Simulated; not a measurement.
# P6MoNd, PBE: a self-consistent calculation at fixed positions

Program: an electronic-structure code (development build), plane waves with its own PAW datasets. The cell is a known structure type with other elements put in, then strained and with its atoms displaced. It was generated, and needn't be a real material.

## Input

Lengths are in Å, energies in eV and positions fractional. Keys for the starting density, mixing and convergence are left out.

```yaml
crystal:
  lattice:
    - [-0.028369, 4.769171, 4.769873]
    - [4.667043, -0.002036, 4.74354]
    - [4.692075, 4.76787, -0.027068]
  atoms:
    - { symbol: P, position: [0.771216, 0.23044, 0.240946] }
    - { symbol: P, position: [0.199242, 0.790624, 0.261215] }
    - { symbol: P, position: [0.244537, 0.784279, 0.761011] }
    - { symbol: P, position: [0.814682, 0.227188, 0.75397] }
    - { symbol: P, position: [0.244106, 0.191545, 0.791769] }
    - { symbol: P, position: [0.735991, 0.776524, 0.238557] }
    - { symbol: Mo, position: [0.963033, 0.006225, 0.022089] }
    - { symbol: Nd, position: [0.497803, 0.48334, 0.507355] }
kpoints:
  mp_grid: { grid: [4, 4, 4], shift: [0.0, 0.5, 0.5] }
magnetization:
  spin_polarized: false
scf:
  occupations: { method: fermi_dirac }
  lower_state_search: "off"
hamiltonian:
  pseudopotentials: { kind: paw }
  xc: pbe
basis:
  ecutwfc: 420
```

## Result

- Free energy: -16813.0747 eV per cell, -2101.6343 eV per atom (its zero depends on the PAW datasets)
- Energy extrapolated to zero smearing: -16812.8209 eV per cell
- Valence electrons: 58
- k-points at the start of the run: 32
- Spin: not polarised

Electrons near each atom are the smooth valence density's integral over a sphere (radii in Å: P 1.39, Mo 1.40, Nd 1.40). The spheres may overlap, only waves up to 11 Å⁻¹ are summed, and the values aren't ionic charges.

| Atom | Electrons |
|---|---|
| P 1 | 4.83 |
| P 2 | 4.37 |
| P 3 | 4.37 |
| P 4 | 4.81 |
| P 5 | 4.45 |
| P 6 | 4.54 |
| Mo 7 | 14.12 |
| Nd 8 | 11.99 |

Long-wave Fourier components of the smooth valence density, as its integral over the cell times exp(-iG·r), in electrons:

| h k l | d, Å | Re | Im |
|---|---|---|---|
| 1 0 0 | 5.500 | 3.32 | 2.43 |
| 0 0 1 | 5.498 | 2.04 | -1.28 |
| 0 1 0 | 5.459 | 5.30 | -1.50 |
| 1 1 1 | 5.456 | 3.28 | -0.37 |
| 1 1 0 | 4.770 | 27.2 | 0.98 |
| 1 0 1 | 4.769 | 27.7 | 0.73 |
| 0 1 1 | 4.694 | 26.9 | -1.62 |
| 0 1 -1 | 3.373 | 12.4 | 0.98 |
| 2 1 1 | 3.373 | 12.2 | 2.68 |
| 1 0 -1 | 3.365 | 11.2 | 3.14 |
| 1 -1 0 | 3.347 | 12.0 | 1.53 |
| 1 1 2 | 3.344 | 12.1 | 0.66 |
| 1 2 1 | 3.327 | 12.1 | 0.44 |
| 2 1 0 | 2.881 | 1.67 | 2.07 |

This state isn't known to be the ground state.
